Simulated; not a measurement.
# Ba6Te3, a composed functional: a self-consistent calculation at fixed positions

Program: an electronic-structure code (development build), plane waves with its own PAW datasets. The cell is a known structure type with other elements put in, then strained and with its atoms displaced. It was generated, and needn't be a real material.

## Input

Lengths are in Å, energies in eV and positions fractional. Keys for the starting density, mixing and convergence are left out.

```yaml
crystal:
  lattice:
    - [8.028483, 0.149572, 0.047131]
    - [-3.884709, 6.658695, -0.042321]
    - [0.027774, -0.012762, 4.722957]
  atoms:
    - { symbol: Ba, position: [0.252167, 0.998477, 0.002867] }
    - { symbol: Ba, position: [0.748281, 0.74665, 0.976655] }
    - { symbol: Ba, position: [0.983124, 0.235855, 0.02869] }
    - { symbol: Ba, position: [0.578446, 0.978267, 0.504662] }
    - { symbol: Ba, position: [0.384677, 0.401266, 0.482977] }
    - { symbol: Ba, position: [0.008884, 0.591419, 0.510637] }
    - { symbol: Te, position: [0.340522, 0.675083, 0.981771] }
    - { symbol: Te, position: [0.675552, 0.338545, 0.973315] }
    - { symbol: Te, position: [0.994938, 0.005029, 0.503653] }
kpoints:
  mp_grid: { grid: [3, 3, 4], shift: [0.5, 0.0, 0.5] }
magnetization:
  spin_polarized: false
scf:
  occupations: { method: fermi_dirac, width: 0.0868 }
  lower_state_search: "off"
hamiltonian:
  pseudopotentials: { kind: paw }
  xc: { exchange: { pbe: 0.6, b88: 0.4 }, correlation: lda }
basis:
  ecutwfc: 420
```

## Result

- Free energy: -57280.7178 eV per cell, -6364.5242 eV per atom (its zero depends on the PAW datasets)
- Energy extrapolated to zero smearing: -57280.6014 eV per cell
- Valence electrons: 108
- k-points at the start of the run: 18
- Spin: not polarised

Electrons near each atom are the smooth valence density's integral over a sphere (radii in Å: Ba 1.40, Te 1.40). The spheres may overlap, only waves up to 11 Å⁻¹ are summed, and the values aren't ionic charges.

| Atom | Electrons |
|---|---|
| Ba 1 | 7.70 |
| Ba 2 | 7.73 |
| Ba 3 | 7.75 |
| Ba 4 | 7.60 |
| Ba 5 | 7.58 |
| Ba 6 | 7.58 |
| Te 7 | 14.53 |
| Te 8 | 14.49 |
| Te 9 | 14.60 |

Long-wave Fourier components of the smooth valence density, as its integral over the cell times exp(-iG·r), in electrons:

| h k l | d, Å | Re | Im |
|---|---|---|---|
| 1 0 0 | 7.010 | 2.90 | 0.09 |
| 1 -1 0 | 6.780 | 1.81 | 2.50 |
| 0 1 0 | 6.730 | 3.50 | 1.02 |
| 0 0 1 | 4.723 | 12.4 | 3.52 |
| 2 -1 0 | 4.012 | 23.2 | -0.45 |
| 1 1 0 | 3.981 | 22.7 | -2.79 |
| 1 0 1 | 3.930 | -16.5 | 0.25 |
| 1 0 -1 | 3.903 | -12.9 | 3.50 |
| 1 -1 1 | 3.899 | -13.4 | -3.26 |
| 0 1 -1 | 3.876 | -12.2 | 1.71 |
| 0 1 1 | 3.855 | -15.6 | -0.74 |
| 1 -2 0 | 3.854 | 23.2 | 2.58 |
| 1 -1 -1 | 3.852 | -16.2 | -0.05 |
| 2 0 0 | 3.505 | 2.67 | 2.98 |

This state isn't known to be the ground state.
